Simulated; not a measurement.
# Ta4, PBE0 with spin-orbit coupling: a self-consistent calculation at fixed positions

Program: an electronic-structure code (development build), plane waves with its own PAW datasets. The cell is a known structure type with other elements put in, then strained and with its atoms displaced. It was generated, and needn't be a real material.

## Input

Lengths are in Å, energies in eV and positions fractional. Keys for the starting density, mixing and convergence are left out.

```yaml
crystal:
  lattice:
    - [1.502127, 2.635666, 0.000258]
    - [-1.51057, 2.640541, -0.00734]
    - [0.024508, -0.01319, 9.6193]
  atoms:
    - { symbol: Ta, position: [0.98869, 0.958748, 0.981334] }
    - { symbol: Ta, position: [0.021725, 0.971538, 0.510745] }
    - { symbol: Ta, position: [0.298204, 0.412931, 0.742332] }
    - { symbol: Ta, position: [0.674789, 0.672599, 0.256379] }
kpoints:
  mp_grid: { grid: [4, 4, 1], shift: [0, 0, 0] }
magnetization:
  noncollinear: true
  spin_orbit: true
scf:
  occupations: { method: gaussian, width: 0.0111 }
hamiltonian:
  pseudopotentials: { kind: paw_fr }
  xc: pbe0
basis:
  ecutwfc: 420
```

## Result

The hybrid ran on the mesh above. Its free energy and density were then corrected to a 7×7×2 mesh, by adding the change that a PBE run showed between the two meshes.

- Free energy: -39740.0863 eV per cell, -9935.0216 eV per atom (its zero depends on the PAW datasets)
- Valence electrons: 52
- k-points at the start of the run: 10
- Spin: spinor wavefunctions, with every site's spin moment under 0.01 μB

Electrons near each atom are the smooth valence density's integral over a sphere (radii in Å: Ta 1.40). The spheres may overlap, only waves up to 11 Å⁻¹ are summed, and the values aren't ionic charges.

| Atom | Electrons |
|---|---|
| Ta 1 | 11.15 |
| Ta 2 | 11.26 |
| Ta 3 | 11.37 |
| Ta 4 | 11.06 |

Long-wave Fourier components of the smooth valence density, as its integral over the cell times exp(-iG·r), in electrons:

| h k l | d, Å | Re | Im |
|---|---|---|---|
| 0 0 1 | 9.619 | -1.12 | 2.23 |
| 0 0 2 | 4.810 | -0.28 | 0.80 |
| 0 0 3 | 3.206 | 1.58 | 3.87 |
| 1 1 0 | 2.638 | 6.24 | 2.88 |
| 0 1 0 | 2.620 | 3.43 | 4.25 |
| 1 0 0 | 2.613 | 6.70 | -0.74 |
| 1 1 -1 | 2.546 | 9.41 | -1.28 |
| 1 1 1 | 2.542 | -9.67 | 4.03 |
| 0 1 -1 | 2.531 | -6.81 | 1.43 |
| 0 1 1 | 2.524 | 7.15 | -0.75 |
| 1 0 1 | 2.523 | 9.63 | 2.86 |
| 1 0 -1 | 2.519 | -9.29 | -0.63 |
| 0 0 4 | 2.405 | 18.1 | 1.02 |
| 1 1 -2 | 2.316 | 11.7 | 0.59 |

This state isn't known to be the ground state.
